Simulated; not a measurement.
# Tl4Hf2Ag6, r2SCAN: a self-consistent calculation at fixed positions

Program: an electronic-structure code (development build), plane waves with its own PAW datasets. The cell is a known structure type with other elements put in, at an estimated volume. It was generated, and needn't be a real material.

## Input

Lengths are in Å, energies in eV and positions fractional. Keys for the starting density, mixing and convergence are left out.

```yaml
crystal:
  lattice:
    - [7.932317, 0.0, 0.0]
    - [0.0, 3.775497, 0.0]
    - [-1.337114, 0.0, 10.246224]
  atoms:
    - { symbol: Tl, position: [0.06445, 0.25, 0.65805] }
    - { symbol: Tl, position: [0.93555, 0.75, 0.34195] }
    - { symbol: Tl, position: [0.74973, 0.25, 0.00293] }
    - { symbol: Tl, position: [0.25027, 0.75, 0.99707] }
    - { symbol: Hf, position: [0.4096, 0.25, 0.33423] }
    - { symbol: Hf, position: [0.5904, 0.75, 0.66577] }
    - { symbol: Ag, position: [0.13036, 0.25, 0.19044] }
    - { symbol: Ag, position: [0.86964, 0.75, 0.80956] }
    - { symbol: Ag, position: [0.45271, 0.25, 0.78917] }
    - { symbol: Ag, position: [0.54729, 0.75, 0.21083] }
    - { symbol: Ag, position: [0.69076, 0.25, 0.51355] }
    - { symbol: Ag, position: [0.30924, 0.75, 0.48645] }
kpoints:
  mp_grid: { grid: [3, 5, 2], shift: [0.5, 0.5, 0.5] }
magnetization:
  spin_polarized: false
scf:
  occupations: { method: methfessel_paxton, width: 0.0339 }
  lower_state_search: "off"
hamiltonian:
  pseudopotentials: { kind: paw }
  xc: r2scan
basis:
  ecutwfc: 500
```

## Result

- Free energy: -122917.4149 eV per cell, -10243.1179 eV per atom (its zero depends on the PAW datasets)
- Energy extrapolated to zero smearing: -122917.4143 eV per cell
- Valence electrons: 218
- k-points at the start of the run: 9
- Spin: not polarised

Electrons near each atom are the smooth valence density's integral over a sphere (radii in Å: Tl 1.40, Hf 1.40, Ag 1.40). The spheres may overlap, only waves up to 11 Å⁻¹ are summed, and the values aren't ionic charges.

| Atom | Electrons |
|---|---|
| Tl 1 | 11.23 |
| Tl 2 | 11.23 |
| Tl 3 | 11.23 |
| Tl 4 | 11.23 |
| Hf 5 | 24.07 |
| Hf 6 | 24.07 |
| Ag 7 | 18.14 |
| Ag 8 | 18.14 |
| Ag 9 | 18.18 |
| Ag 10 | 18.18 |
| Ag 11 | 18.24 |
| Ag 12 | 18.24 |

Long-wave Fourier components of the smooth valence density, as its integral over the cell times exp(-iG·r), in electrons:

| h k l | d, Å | Re | Im |
|---|---|---|---|
| 0 0 1 | 10.246 | -28.2 | 0.00 |
| 1 0 0 | 7.866 | -42.0 | 0.00 |
| 1 0 -1 | 6.670 | 52.5 | 0.00 |
| 1 0 1 | 5.882 | -8.40 | 0.00 |
| 0 0 2 | 5.123 | -30.1 | 0.00 |
| 1 0 -2 | 4.572 | 2.47 | 0.00 |
| 1 0 2 | 4.059 | 16.8 | 0.00 |
| 2 0 0 | 3.933 | 12.2 | 0.00 |
| 2 0 -1 | 3.842 | -6.01 | 0.00 |
| 0 1 1 | 3.543 | -16.1 | 0.00 |
| 0 1 -1 | 3.543 | 16.1 | 0.00 |
| 2 0 1 | 3.522 | -4.94 | 0.00 |
| 0 0 3 | 3.415 | -1.17 | 0.00 |
| 1 1 0 | 3.404 | -13.1 | 0.00 |

This state isn't known to be the ground state.
